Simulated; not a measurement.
# TbAg2, r2SCAN: a self-consistent calculation at fixed positions

Program: an electronic-structure code (development build), plane waves with its own PAW datasets. The cell is a known structure type with other elements put in, at an estimated volume. It was generated, and needn't be a real material.

## Input

Lengths are in Å, energies in eV and positions fractional. Keys for the starting density, mixing and convergence are left out.

```yaml
crystal:
  lattice:
    - [3.27971902, 0.0, 0.0]
    - [-1.63986001, 2.84032454, 0.0]
    - [0.0, 0.0, 6.27519593]
  atoms:
    - { symbol: Tb, position: [0.0, 0.0, 0.0] }
    - { symbol: Ag, position: [0.6667, 0.3333, 0.306] }
    - { symbol: Ag, position: [0.3333, 0.6667, 0.694] }
kpoints:
  mp_grid: { grid: [6, 6, 3], shift: [0.0, 0.0, 0.0] }
magnetization:
  spin_polarized: false
scf:
  occupations: { method: gaussian, width: 0.0505 }
  lower_state_search: standard
hamiltonian:
  pseudopotentials: { kind: paw }
  xc: r2scan
basis:
  ecutwfc: 500
```

## Result

- Free energy: -25157.6476 eV per cell, -8385.8825 eV per atom (its zero depends on the PAW datasets)
- Energy extrapolated to zero smearing: -25157.6436 eV per cell
- Valence electrons: 57
- k-points at the start of the run: 34
- Spin: not polarised

Electrons near each atom are the smooth valence density's integral over a sphere (radii in Å: Tb 1.40, Ag 1.40). The spheres may overlap, only waves up to 11 Å⁻¹ are summed, and the values aren't ionic charges.

| Atom | Electrons |
|---|---|
| Tb 1 | 17.26 |
| Ag 2 | 18.23 |
| Ag 3 | 18.23 |

Long-wave Fourier components of the smooth valence density, as its integral over the cell times exp(-iG·r), in electrons:

| h k l | d, Å | Re | Im |
|---|---|---|---|
| 0 0 1 | 6.275 | 4.77 | 0.00 |
| 0 0 2 | 3.138 | -8.02 | 0.00 |
| 0 1 0 | 2.840 | -0.99 | 0.00 |
| 1 0 0 | 2.840 | -0.99 | 0.00 |
| 1 -1 0 | 2.840 | -1.00 | 0.00 |
| 0 1 1 | 2.588 | -4.16 | 0.00 |
| 0 1 -1 | 2.588 | 32.2 | 0.00 |
| 1 0 1 | 2.588 | 32.2 | 0.00 |
| 1 0 -1 | 2.588 | -4.16 | 0.00 |
| 1 -1 1 | 2.588 | -4.15 | 0.00 |
| 1 -1 -1 | 2.588 | 32.2 | 0.00 |
| 0 1 2 | 2.106 | 24.9 | 0.00 |
| 0 1 -2 | 2.106 | 5.23 | 0.00 |
| 1 0 2 | 2.106 | 5.23 | 0.00 |

This state isn't known to be the ground state.
